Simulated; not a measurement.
# Hf4Zn8, a composed functional: a self-consistent calculation at fixed positions

Program: an electronic-structure code (development build), plane waves with its own PAW datasets. The cell is a slab in vacuum. It was generated, and needn't be a real material.

## Input

Lengths are in Å, energies in eV and positions fractional. Keys for the starting density, mixing and convergence are left out.

```yaml
crystal:
  lattice:
    - [5.008961, 0.0, 0.0]
    - [2.532407, -4.380318, 0.0]
    - [0.0, 0.0, 24.18000281]
  atoms:
    - { symbol: Hf, position: [0.220488, 0.131158, 0.42586015] }
    - { symbol: Hf, position: [0.513186, 0.45594, 0.60317375] }
    - { symbol: Hf, position: [0.537068, 0.490472, 0.46417522] }
    - { symbol: Hf, position: [0.866051, 0.768283, 0.64846985] }
    - { symbol: Zn, position: [0.701157, 0.687109, 0.35153015] }
    - { symbol: Zn, position: [0.013638, 0.970998, 0.53728126] }
    - { symbol: Zn, position: [0.861639, 0.797024, 0.44654636] }
    - { symbol: Zn, position: [0.182952, 0.111372, 0.62782729] }
    - { symbol: Zn, position: [0.208881, 0.670663, 0.35691199] }
    - { symbol: Zn, position: [0.519479, 0.981816, 0.53622185] }
    - { symbol: Zn, position: [0.679146, 0.197872, 0.35654598] }
    - { symbol: Zn, position: [0.013159, 0.49524, 0.53252651] }
kpoints:
  mp_grid: { grid: [4, 4, 1], shift: [0.5, 0.5, 0.0] }
magnetization:
  spin_polarized: false
scf:
  occupations: { method: fermi_dirac, width: 0.0313 }
  lower_state_search: "off"
hamiltonian:
  pseudopotentials: { kind: paw }
  xc: { exchange: { rpw86: 0.34, rpbe: 0.66 }, correlation: pbesol }
efield:
  axis: 3
  dipole_correction: true
basis:
  ecutwfc: 420
```

## Result

- Free energy: -89774.0928 eV per cell, -7481.1744 eV per atom (its zero depends on the PAW datasets)
- Energy extrapolated to zero smearing: -89774.0664 eV per cell
- Valence electrons: 200
- k-points at the start of the run: 8
- Spin: not polarised

Electrons near each atom are the smooth valence density's integral over a sphere (radii in Å: Hf 1.40, Zn 1.40). The spheres may overlap, only waves up to 11 Å⁻¹ are summed, and the values aren't ionic charges.

| Atom | Electrons |
|---|---|
| Hf 1 | 23.97 |
| Hf 2 | 23.90 |
| Hf 3 | 24.00 |
| Hf 4 | 23.85 |
| Zn 5 | 11.38 |
| Zn 6 | 11.63 |
| Zn 7 | 11.66 |
| Zn 8 | 11.39 |
| Zn 9 | 11.44 |
| Zn 10 | 11.64 |
| Zn 11 | 11.40 |
| Zn 12 | 11.64 |

Long-wave Fourier components of the smooth valence density, as its integral over the cell times exp(-iG·r), in electrons:

| h k l | d, Å | Re | Im |
|---|---|---|---|
| 0 0 1 | 24.180 | -160 | 3.21 |
| 0 0 2 | 12.090 | 69.0 | -2.77 |
| 0 0 3 | 8.060 | 15.3 | -2.74 |
| 0 0 4 | 6.045 | -47.6 | 11.6 |
| 0 0 5 | 4.836 | 27.4 | -19.8 |
| 0 1 0 | 4.380 | -9.65 | 12.5 |
| 1 1 0 | 4.360 | 3.55 | 6.79 |
| 1 0 0 | 4.336 | -7.88 | 8.28 |
| 0 1 1 | 4.310 | 1.84 | -5.72 |
| 0 1 -1 | 4.310 | 14.5 | -4.25 |
| 1 1 1 | 4.291 | -13.0 | -6.31 |
| 1 1 -1 | 4.291 | 3.59 | 3.43 |
| 1 0 1 | 4.268 | 3.64 | 5.34 |
| 1 0 -1 | 4.268 | 14.4 | -10.5 |

This state isn't known to be the ground state.
